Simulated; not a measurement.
# Ir6Sn5B2, r2SCAN: a self-consistent calculation at fixed positions

Program: an electronic-structure code (development build), plane waves with its own PAW datasets. The cell is strained, with displaced atoms. It was generated, and needn't be a real material.

## Input

Lengths are in Å, energies in eV and positions fractional. Keys for the starting density, mixing and convergence are left out.

```yaml
crystal:
  lattice:
    - [6.392046, -0.019809, -0.007047]
    - [-3.213178, 5.560722, -0.003323]
    - [-0.00598, -0.006708, 5.44403]
  atoms:
    - { symbol: Ir, position: [0.25821, 0.001592, 0.263626] }
    - { symbol: Ir, position: [0.75321, 0.764387, 0.741546] }
    - { symbol: Ir, position: [0.005658, 0.24895, 0.24759] }
    - { symbol: Ir, position: [0.240988, 0.997423, 0.750319] }
    - { symbol: Ir, position: [0.73735, 0.742677, 0.248764] }
    - { symbol: Ir, position: [0.99983, 0.25404, 0.747494] }
    - { symbol: Sn, position: [0.332657, 0.672175, 0.501525] }
    - { symbol: Sn, position: [0.669137, 0.340404, 0.505703] }
    - { symbol: Sn, position: [0.996734, 0.612481, 0.98851] }
    - { symbol: Sn, position: [0.596323, 0.002113, 0.000895] }
    - { symbol: Sn, position: [0.413472, 0.410572, 0.00705] }
    - { symbol: B, position: [0.005549, 0.996186, 0.02196] }
    - { symbol: B, position: [0.001158, 0.013981, 0.489532] }
kpoints:
  mp_grid: { grid: [3, 3, 4], shift: [0.5, 0.5, 0.5] }
magnetization:
  spin_polarized: false
scf:
  occupations: { method: fermi_dirac }
  lower_state_search: "off"
hamiltonian:
  pseudopotentials: { kind: paw }
  xc: r2scan
basis:
  ecutwfc: 500
```

## Result

- Free energy: -102200.1339 eV per cell, -7861.5488 eV per atom (its zero depends on the PAW datasets)
- Energy extrapolated to zero smearing: -102200.0829 eV per cell
- Valence electrons: 178
- k-points at the start of the run: 18
- Spin: not polarised

Electrons near each atom are the smooth valence density's integral over a sphere (radii in Å: Ir 1.40, Sn 1.40, B 1.15). The spheres may overlap, only waves up to 11 Å⁻¹ are summed, and the values aren't ionic charges.

| Atom | Electrons |
|---|---|
| Ir 1 | 16.63 |
| Ir 2 | 16.61 |
| Ir 3 | 16.66 |
| Ir 4 | 16.62 |
| Ir 5 | 16.66 |
| Ir 6 | 16.52 |
| Sn 7 | 12.40 |
| Sn 8 | 12.36 |
| Sn 9 | 12.72 |
| Sn 10 | 12.68 |
| Sn 11 | 12.68 |
| B 12 | 3.80 |
| B 13 | 3.78 |

Long-wave Fourier components of the smooth valence density, as its integral over the cell times exp(-iG·r), in electrons:

| h k l | d, Å | Re | Im |
|---|---|---|---|
| 1 -1 0 | 5.554 | 15.3 | -0.27 |
| 0 1 0 | 5.551 | 15.2 | 1.53 |
| 1 0 0 | 5.525 | 13.5 | 0.29 |
| 0 0 1 | 5.444 | 9.54 | 0.34 |
| 0 1 -1 | 3.892 | 3.65 | -0.18 |
| 1 -1 -1 | 3.889 | 3.45 | 1.24 |
| 1 -1 1 | 3.887 | 4.06 | -1.59 |
| 1 0 -1 | 3.884 | 3.87 | -2.02 |
| 0 1 1 | 3.882 | 2.13 | 0.76 |
| 1 0 1 | 3.872 | 2.12 | 4.16 |
| 1 -2 0 | 3.211 | -13.0 | -23.2 |
| 2 -1 0 | 3.196 | -12.9 | 24.6 |
| 1 1 0 | 3.194 | -11.2 | -25.4 |
| 2 -2 0 | 2.777 | -12.1 | 2.02 |

This state isn't known to be the ground state.
